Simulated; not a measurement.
# TlCs2F5ClMo, PBE: a self-consistent calculation at fixed positions

Program: an electronic-structure code (development build), plane waves with its own PAW datasets. The cell is a crystal's, with a point defect. It was generated, and needn't be a real material.

## Input

Lengths are in Å, energies in eV and positions fractional. Keys for the starting density, mixing and convergence are left out.

```yaml
crystal:
  lattice:
    - [0.086068, 5.005241, 4.987166]
    - [5.130199, 0.159643, 4.913591]
    - [5.06495, 4.866417, 0.224892]
  atoms:
    - { symbol: Tl, position: [0.497211, 0.49852, 0.492419] }
    - { symbol: Cs, position: [0.234161, 0.264314, 0.263009] }
    - { symbol: Cs, position: [0.750259, 0.74992, 0.736613] }
    - { symbol: F, position: [0.793564, 0.222205, 0.209519] }
    - { symbol: F, position: [0.204637, 0.781654, 0.226243] }
    - { symbol: F, position: [0.199229, 0.788295, 0.793676] }
    - { symbol: F, position: [0.779427, 0.23004, 0.761492] }
    - { symbol: Cl, position: [0.238693, 0.237588, 0.78291] }
    - { symbol: F, position: [0.800612, 0.786235, 0.1861] }
    - { symbol: Mo, position: [0.016785, 0.990019, 0.009851] }
kpoints:
  mp_grid: { grid: [3, 3, 3], shift: [0.5, 0.0, 0.0] }
magnetization:
  spin_polarized: false
scf:
  occupations: { method: fermi_dirac }
  lower_state_search: "off"
hamiltonian:
  pseudopotentials: { kind: paw }
  xc: pbe
basis:
  ecutwfc: 420
```

## Result

- Free energy: -32869.2396 eV per cell, -3286.9240 eV per atom (its zero depends on the PAW datasets)
- Energy extrapolated to zero smearing: -32869.0422 eV per cell
- Valence electrons: 87
- k-points at the start of the run: 14
- Spin: not polarised

Electrons near each atom are the smooth valence density's integral over a sphere (radii in Å: Tl 1.40, Cs 1.40, F 0.96, Cl 1.28, Mo 1.40). The spheres may overlap, only waves up to 11 Å⁻¹ are summed, and the values aren't ionic charges.

| Atom | Electrons |
|---|---|
| Tl 1 | 11.21 |
| Cs 2 | 6.68 |
| Cs 3 | 6.68 |
| F 4 | 6.66 |
| F 5 | 6.71 |
| F 6 | 6.66 |
| F 7 | 6.64 |
| Cl 8 | 6.42 |
| F 9 | 6.68 |
| Mo 10 | 12.66 |

Long-wave Fourier components of the smooth valence density, as its integral over the cell times exp(-iG·r), in electrons:

| h k l | d, Å | Re | Im |
|---|---|---|---|
| 1 1 1 | 5.857 | 7.20 | -1.09 |
| 1 0 0 | 5.725 | 10.9 | -0.52 |
| 0 1 0 | 5.600 | 7.09 | 1.08 |
| 0 0 1 | 5.503 | 8.51 | -1.56 |
| 0 1 1 | 5.053 | 22.7 | 2.04 |
| 1 0 1 | 4.849 | 21.8 | -2.77 |
| 1 1 0 | 4.829 | 24.1 | 2.28 |
| 1 2 1 | 3.546 | 15.8 | 2.74 |
| 2 1 1 | 3.532 | 15.9 | 0.79 |
| 1 1 2 | 3.503 | 12.1 | -0.70 |
| 1 -1 0 | 3.494 | 13.2 | -2.73 |
| 1 0 -1 | 3.439 | 17.2 | 2.21 |
| 0 1 -1 | 3.321 | 15.0 | 3.16 |
| 1 2 2 | 3.070 | -6.65 | 0.82 |

This state isn't known to be the ground state.
